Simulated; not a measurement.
# S8Al4Li4, a composed functional: a self-consistent calculation at fixed positions

Program: an electronic-structure code (development build), plane waves with its own PAW datasets. The cell is a known structure type with other elements put in, then strained and with its atoms displaced. It was generated, and needn't be a real material.

## Input

Lengths are in Å, energies in eV and positions fractional. Keys for the starting density, mixing and convergence are left out.

```yaml
crystal:
  lattice:
    - [6.570405, 0.049806, 0.110609]
    - [0.060339, 7.964752, 0.05005]
    - [0.105759, 0.039501, 6.333778]
  atoms:
    - { symbol: S, position: [0.058274, 0.112948, 0.636974] }
    - { symbol: S, position: [0.943296, 0.875899, 0.148922] }
    - { symbol: S, position: [0.433126, 0.611742, 0.143805] }
    - { symbol: S, position: [0.560382, 0.376597, 0.640028] }
    - { symbol: S, position: [0.407083, 0.131892, 0.102798] }
    - { symbol: S, position: [0.597546, 0.862508, 0.603185] }
    - { symbol: S, position: [0.092932, 0.62886, 0.624165] }
    - { symbol: S, position: [0.894567, 0.367538, 0.103067] }
    - { symbol: Al, position: [0.068121, 0.124245, 0.005363] }
    - { symbol: Al, position: [0.920374, 0.8776, 0.490118] }
    - { symbol: Al, position: [0.425767, 0.627138, 0.487975] }
    - { symbol: Al, position: [0.575131, 0.379308, 0.01031] }
    - { symbol: Li, position: [0.081249, 0.629516, 0.00519] }
    - { symbol: Li, position: [0.918113, 0.3753, 0.530269] }
    - { symbol: Li, position: [0.422409, 0.114181, 0.528165] }
    - { symbol: Li, position: [0.599858, 0.878624, 0.995713] }
kpoints:
  mp_grid: { grid: [3, 3, 3], shift: [0.0, 0.0, 0.5] }
magnetization:
  spin_polarized: false
scf:
  occupations: { method: fermi_dirac }
  lower_state_search: "off"
hamiltonian:
  pseudopotentials: { kind: paw }
  xc: { exchange: r2scan, correlation: pbesol }
basis:
  ecutwfc: 500
```

## Result

- Free energy: -10285.2565 eV per cell, -642.8285 eV per atom (its zero depends on the PAW datasets)
- Energy extrapolated to zero smearing: -10285.2565 eV per cell
- Valence electrons: 72
- k-points at the start of the run: 14
- Spin: not polarised

Electrons near each atom are the smooth valence density's integral over a sphere (radii in Å: S 1.32, Al 1.40, Li 1.40). The spheres may overlap, only waves up to 11 Å⁻¹ are summed, and the values aren't ionic charges.

| Atom | Electrons |
|---|---|
| S 1 | 5.48 |
| S 2 | 5.56 |
| S 3 | 5.57 |
| S 4 | 5.46 |
| S 5 | 5.45 |
| S 6 | 5.53 |
| S 7 | 5.45 |
| S 8 | 5.51 |
| Al 9 | 2.19 |
| Al 10 | 2.42 |
| Al 11 | 2.29 |
| Al 12 | 2.39 |
| Li 13 | 2.85 |
| Li 14 | 2.79 |
| Li 15 | 2.79 |
| Li 16 | 2.71 |

Long-wave Fourier components of the smooth valence density, as the integral over the cell of the density times exp(-iG·r), in electrons:

| h k l | d, Å | Re | Im |
|---|---|---|---|
| 0 1 0 | 7.964 | -0.05 | 0.17 |
| 1 0 0 | 6.567 | 0.10 | 0.64 |
| 0 0 1 | 6.331 | 0.07 | 0.72 |
| 1 1 0 | 5.104 | 0.78 | 0.77 |
| 1 -1 0 | 5.030 | 0.20 | -0.51 |
| 0 1 1 | 4.985 | 1.18 | -0.57 |
| 0 1 -1 | 4.927 | -2.35 | -0.36 |
| 1 0 1 | 4.636 | 0.21 | 0.19 |
| 1 0 -1 | 4.484 | 0.14 | -0.41 |
| 1 1 1 | 4.041 | 0.11 | -0.69 |
| 0 2 0 | 3.982 | 0.21 | 0.11 |
| 1 -1 1 | 3.973 | -0.65 | -1.84 |
| 1 1 -1 | 3.909 | 0.07 | 1.47 |
| 1 -1 -1 | 3.904 | -0.31 | 0.23 |

This state isn't known to be the ground state.
